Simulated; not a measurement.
# V2Cl2O2Eu2Ag2Se2F2, PBE: a self-consistent calculation at fixed positions

Program: an electronic-structure code (development build), plane waves with its own PAW datasets. The cell is a stack of two films. It was generated, and needn't be a real material.

## Input

Lengths are in Å, energies in eV and positions fractional. Keys for the starting density, mixing and convergence are left out.

```yaml
crystal:
  lattice:
    - [8.962144, -0.121746, -0.044741]
    - [-0.05046, 3.731893, -0.04516]
    - [-0.040347, -0.098258, 8.245977]
  atoms:
    - { symbol: V, position: [0.649389, 0.796767, 0.137935] }
    - { symbol: V, position: [0.929488, 0.287355, 0.225686] }
    - { symbol: Cl, position: [0.473795, 0.290222, 0.208536] }
    - { symbol: Cl, position: [0.106304, 0.804579, 0.155427] }
    - { symbol: O, position: [0.776083, 0.313626, 0.071494] }
    - { symbol: O, position: [0.799476, 0.796993, 0.292257] }
    - { symbol: Eu, position: [0.065745, 0.61462, 0.559216] }
    - { symbol: Eu, position: [0.370405, 0.125292, 0.852742] }
    - { symbol: Ag, position: [0.721416, 0.120196, 0.550227] }
    - { symbol: Ag, position: [0.714353, 0.616761, 0.847464] }
    - { symbol: Se, position: [0.916192, 0.122457, 0.84804] }
    - { symbol: Se, position: [0.517648, 0.618003, 0.557128] }
    - { symbol: F, position: [0.216296, 0.120525, 0.555386] }
    - { symbol: F, position: [0.214279, 0.617304, 0.849942] }
kpoints:
  mp_grid: { grid: [2, 5, 3], shift: [0.0, 0.5, 0.0] }
magnetization:
  spin_polarized: false
scf:
  occupations: { method: fermi_dirac }
  lower_state_search: "off"
hamiltonian:
  pseudopotentials: { kind: paw }
  xc: pbe
basis:
  ecutwfc: 420
```

## Result

- Free energy: -54381.6428 eV per cell, -3884.4031 eV per atom (its zero depends on the PAW datasets)
- Energy extrapolated to zero smearing: -54380.6036 eV per cell
- Valence electrons: 170
- k-points at the start of the run: 16
- Spin: not polarised

Electrons near each atom are the smooth valence density's integral over a sphere (radii in Å: V 1.40, Cl 1.28, O 0.95, Eu 1.40, Ag 1.40, Se 1.40, F 0.96). The spheres may overlap, only waves up to 11 Å⁻¹ are summed, and the values aren't ionic charges.

| Atom | Electrons |
|---|---|
| V 1 | 12.32 |
| V 2 | 12.19 |
| Cl 3 | 6.21 |
| Cl 4 | 6.21 |
| O 5 | 5.64 |
| O 6 | 5.60 |
| Eu 7 | 14.69 |
| Eu 8 | 14.66 |
| Ag 9 | 18.01 |
| Ag 10 | 18.16 |
| Se 11 | 14.98 |
| Se 12 | 14.94 |
| F 13 | 6.70 |
| F 14 | 6.70 |

Long-wave Fourier components of the smooth valence density, as its integral over the cell times exp(-iG·r), in electrons:

| h k l | d, Å | Re | Im |
|---|---|---|---|
| 1 0 0 | 8.959 | 2.55 | 35.0 |
| 0 0 1 | 8.244 | -1.15 | 22.9 |
| 1 0 -1 | 6.098 | -6.27 | 11.2 |
| 1 0 1 | 6.035 | 9.45 | 0.07 |
| 2 0 0 | 4.480 | -12.4 | -6.01 |
| 0 0 2 | 4.122 | 2.53 | -6.75 |
| 2 0 -1 | 3.953 | -8.02 | 32.2 |
| 2 0 1 | 3.919 | -13.3 | 7.01 |
| 1 0 -2 | 3.760 | -13.0 | -7.02 |
| 0 1 0 | 3.730 | -0.60 | -1.19 |
| 1 0 2 | 3.730 | -4.82 | 2.03 |
| 1 -1 0 | 3.477 | 3.31 | 10.0 |
| 0 1 -1 | 3.430 | 2.23 | -1.71 |
| 1 1 0 | 3.411 | 1.88 | -8.05 |

This state isn't known to be the ground state.
